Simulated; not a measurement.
# CuMnS2, LDA: a self-consistent calculation at fixed positions

Program: an electronic-structure code (development build), plane waves with its own PAW datasets. The cell is a known structure type with other elements put in, at an estimated volume. It was generated, and needn't be a real material.

## Input

Lengths are in Å, energies in eV and positions fractional. Keys for the starting density, mixing and convergence are left out.

```yaml
crystal:
  lattice:
    - [0.0, 3.40581925, 0.0]
    - [3.2652871, -1.70290912, 0.0]
    - [1.75570934, 0.0, -6.74024992]
  atoms:
    - { symbol: Cu, position: [0.5, 0.0, 0.5], spin: 1.0 }
    - { symbol: Mn, position: [0.0, 0.0, 0.0], spin: -4.5 }
    - { symbol: S, position: [0.416, 0.832, 0.857] }
    - { symbol: S, position: [0.584, 0.168, 0.143] }
kpoints:
  mp_grid: { grid: [6, 6, 3], shift: [0.0, 0.5, 0.5] }
magnetization:
  spin_polarized: true
scf:
  occupations: { method: fermi_dirac }
hamiltonian:
  pseudopotentials: { kind: paw }
  xc: lda
basis:
  ecutwfc: 420
```

## Result

- Free energy: -12135.2756 eV per cell, -3033.8189 eV per atom (its zero depends on the PAW datasets)
- Energy extrapolated to zero smearing: -12135.2198 eV per cell
- Valence electrons: 46
- k-points at the start of the run: 33
- Spin: collinear
- Total spin moment of the cell: about -2.0 μB

Electrons near each atom are the smooth valence density's integral over a sphere (radii in Å: Cu 1.40, Mn 1.40, S 1.32). The spheres may overlap, only waves up to 11 Å⁻¹ are summed, and the values aren't ionic charges. The spin moments are the program's own, from other spheres that don't overlap.

| Atom | Electrons | Spin moment, μB |
|---|---|---|
| Cu 1 | 18.18 | -0.01 |
| Mn 2 | 15.51 | -1.70 |
| S 3 | 5.64 | 0.01 |
| S 4 | 5.64 | 0.01 |

Long-wave Fourier components of the smooth valence density, as its integral over the cell times exp(-iG·r), in electrons:

| h k l | d, Å | Re | Im |
|---|---|---|---|
| 0 0 1 | 6.740 | 2.22 | 0.00 |
| 0 0 2 | 3.370 | 24.9 | 0.00 |
| 0 1 1 | 3.186 | -6.24 | 0.00 |
| 0 1 0 | 3.160 | 28.4 | 0.00 |
| 1 0 0 | 2.998 | -8.61 | 0.00 |
| 1 -1 0 | 2.998 | -8.61 | 0.00 |
| 1 0 1 | 2.870 | 23.7 | 0.00 |
| 1 -1 -1 | 2.870 | 23.7 | 0.00 |
| 0 1 2 | 2.664 | 19.4 | 0.00 |
| 1 0 -1 | 2.625 | 19.4 | 0.00 |
| 1 -1 1 | 2.625 | 19.4 | 0.00 |
| 0 1 -1 | 2.619 | -0.12 | 0.00 |
| 1 0 2 | 2.386 | -2.03 | 0.00 |
| 1 -1 -2 | 2.386 | -2.03 | 0.00 |

This state isn't known to be the ground state.
